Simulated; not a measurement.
# F4Mg2, r2SCAN: a self-consistent calculation at fixed positions

Program: an electronic-structure code (development build), plane waves with its own PAW datasets. The cell is strained, with displaced atoms. It was generated, and needn't be a real material.

## Input

Lengths are in Å, energies in eV and positions fractional. Keys for the starting density, mixing and convergence are left out.

```yaml
crystal:
  lattice:
    - [4.747492, 0.00454, -0.001137]
    - [0.00454, 4.782271, 0.012146]
    - [-0.000751, 0.008027, 3.14042]
  atoms:
    - { symbol: F, position: [0.312912, 0.324468, 0.95602] }
    - { symbol: F, position: [0.219435, 0.838259, 0.524637] }
    - { symbol: F, position: [0.674753, 0.750257, 0.024342] }
    - { symbol: F, position: [0.791675, 0.193506, 0.436881] }
    - { symbol: Mg, position: [0.995898, 0.972301, 0.02363] }
    - { symbol: Mg, position: [0.543124, 0.476075, 0.557574] }
kpoints:
  mp_grid: { grid: [4, 4, 6], shift: [0.0, 0.0, 0.0] }
magnetization:
  spin_polarized: false
scf:
  occupations: { method: fermi_dirac }
  lower_state_search: "off"
hamiltonian:
  pseudopotentials: { kind: paw }
  xc: r2scan
basis:
  ecutwfc: 500
```

## Result

- Free energy: -7102.1275 eV per cell, -1183.6879 eV per atom (its zero depends on the PAW datasets)
- Energy extrapolated to zero smearing: -7102.1275 eV per cell
- Valence electrons: 48
- k-points at the start of the run: 52
- Spin: not polarised

Electrons near each atom are the smooth valence density's integral over a sphere (radii in Å: F 0.96, Mg 1.40). The spheres may overlap, only waves up to 11 Å⁻¹ are summed, and the values aren't ionic charges.

| Atom | Electrons |
|---|---|
| F 1 | 6.78 |
| F 2 | 6.77 |
| F 3 | 6.79 |
| F 4 | 6.81 |
| Mg 5 | 9.74 |
| Mg 6 | 9.84 |

Long-wave Fourier components of the smooth valence density, as its integral over the cell times exp(-iG·r), in electrons:

| h k l | d, Å | Re | Im |
|---|---|---|---|
| 0 1 0 | 4.782 | 2.75 | 0.31 |
| 1 0 0 | 4.747 | -2.26 | 2.03 |
| 1 1 0 | 3.372 | 16.8 | 0.90 |
| 1 -1 0 | 3.366 | 16.0 | -1.62 |
| 0 0 1 | 3.140 | 0.61 | 0.85 |
| 0 1 1 | 2.631 | 6.15 | -1.33 |
| 1 0 -1 | 2.620 | 2.07 | 2.72 |
| 0 1 -1 | 2.619 | 6.10 | 7.15 |
| 1 0 1 | 2.619 | 10.3 | -4.98 |
| 0 2 0 | 2.391 | -1.21 | 9.15 |
| 2 0 0 | 2.374 | -2.78 | -2.85 |
| 1 1 1 | 2.302 | -15.7 | 4.47 |
| 1 -1 -1 | 2.301 | 13.6 | 1.82 |
| 1 1 -1 | 2.295 | -14.8 | 4.51 |

This state isn't known to be the ground state.
